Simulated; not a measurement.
# PdGd, PBE: a self-consistent calculation at fixed positions

Program: an electronic-structure code (development build), plane waves with its own PAW datasets. The cell is a known structure type with other elements put in, at an estimated volume. It was generated, and needn't be a real material.

## Input

Lengths are in Å, energies in eV and positions fractional. Keys for the starting density, mixing and convergence are left out.

```yaml
crystal:
  lattice:
    - [3.499576, 0.0, 0.0]
    - [0.0, 3.499576, 0.0]
    - [0.0, 0.0, 3.499576]
  atoms:
    - { symbol: Pd, position: [0.5, 0.5, 0.5] }
    - { symbol: Gd, position: [0.0, 0.0, 0.0] }
kpoints:
  mp_grid: { grid: [5, 5, 5], shift: [0.5, 0.5, 0.5] }
magnetization:
  spin_polarized: false
scf:
  occupations: { method: fermi_dirac }
  lower_state_search: "off"
hamiltonian:
  pseudopotentials: { kind: paw }
  xc: pbe
basis:
  ecutwfc: 420
```

## Result

- Free energy: -16299.6367 eV per cell, -8149.8183 eV per atom (its zero depends on the PAW datasets)
- Energy extrapolated to zero smearing: -16299.2094 eV per cell
- Valence electrons: 36
- k-points at the start of the run: 10
- Spin: not polarised

Electrons near each atom are the smooth valence density's integral over a sphere (radii in Å: Pd 1.40, Gd 1.40). The spheres may overlap, only waves up to 11 Å⁻¹ are summed, and the values aren't ionic charges.

| Atom | Electrons |
|---|---|
| Pd 1 | 17.32 |
| Gd 2 | 15.93 |

Long-wave Fourier components of the smooth valence density, as the integral over the cell of the density times exp(-iG·r), in electrons:

| h k l | d, Å | Re | Im |
|---|---|---|---|
| 0 0 1 | 3.500 | -1.18 | 0.00 |
| 0 1 0 | 3.500 | -1.18 | 0.00 |
| 1 0 0 | 3.500 | -1.18 | 0.00 |
| 0 1 1 | 2.475 | 18.5 | 0.00 |
| 0 1 -1 | 2.475 | 18.5 | 0.00 |
| 1 0 1 | 2.475 | 18.5 | 0.00 |
| 1 0 -1 | 2.475 | 18.5 | 0.00 |
| 1 1 0 | 2.475 | 18.5 | 0.00 |
| 1 -1 0 | 2.475 | 18.5 | 0.00 |
| 1 1 1 | 2.021 | -0.67 | 0.00 |
| 1 1 -1 | 2.021 | -0.67 | 0.00 |
| 1 -1 1 | 2.021 | -0.67 | 0.00 |
| 1 -1 -1 | 2.021 | -0.67 | 0.00 |
| 0 0 2 | 1.750 | 11.1 | 0.00 |

This state isn't known to be the ground state. Spin polarisation was switched off, and a magnetic state may lie much lower.
